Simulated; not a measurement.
# OsAl, r2SCAN: a self-consistent calculation at fixed positions

Program: an electronic-structure code (development build), plane waves with its own PAW datasets. The cell is a known structure type with other elements put in, at an estimated volume. It was generated, and needn't be a real material.

## Input

Lengths are in Å, energies in eV and positions fractional. Keys for the starting density, mixing and convergence are left out.

```yaml
crystal:
  lattice:
    - [3.031417, 0.0, 0.0]
    - [0.0, 3.031417, 0.0]
    - [0.0, 0.0, 3.031417]
  atoms:
    - { symbol: Os, position: [0.5, 0.5, 0.5] }
    - { symbol: Al, position: [0.0, 0.0, 0.0] }
kpoints:
  mp_grid: { grid: [6, 6, 6], shift: [0.5, 0.5, 0.5] }
magnetization:
  spin_polarized: false
scf:
  occupations: { method: fermi_dirac }
  lower_state_search: "off"
hamiltonian:
  pseudopotentials: { kind: paw }
  xc: r2scan
basis:
  ecutwfc: 500
```

## Result

- Free energy: -11938.9056 eV per cell, -5969.4528 eV per atom (its zero depends on the PAW datasets)
- Energy extrapolated to zero smearing: -11938.8809 eV per cell
- Valence electrons: 19
- k-points at the start of the run: 10
- Spin: not polarised

Electrons near each atom are the smooth valence density's integral over a sphere (radii in Å: Os 1.40, Al 1.40). The spheres may overlap, only waves up to 11 Å⁻¹ are summed, and the values aren't ionic charges.

| Atom | Electrons |
|---|---|
| Os 1 | 15.02 |
| Al 2 | 2.68 |

Long-wave Fourier components of the smooth valence density, as its integral over the cell times exp(-iG·r), in electrons:

| h k l | d, Å | Re | Im |
|---|---|---|---|
| 0 0 1 | 3.031 | -8.67 | 0.00 |
| 0 1 0 | 3.031 | -8.67 | 0.00 |
| 1 0 0 | 3.031 | -8.67 | 0.00 |
| 0 1 1 | 2.143 | 5.66 | 0.00 |
| 0 1 -1 | 2.143 | 5.66 | 0.00 |
| 1 0 1 | 2.143 | 5.66 | 0.00 |
| 1 0 -1 | 2.143 | 5.66 | 0.00 |
| 1 1 0 | 2.143 | 5.66 | 0.00 |
| 1 -1 0 | 2.143 | 5.66 | 0.00 |
| 1 1 1 | 1.750 | -4.08 | 0.00 |
| 1 1 -1 | 1.750 | -4.08 | 0.00 |
| 1 -1 1 | 1.750 | -4.08 | 0.00 |
| 1 -1 -1 | 1.750 | -4.08 | 0.00 |
| 0 0 2 | 1.516 | 2.45 | 0.00 |

This state isn't known to be the ground state.
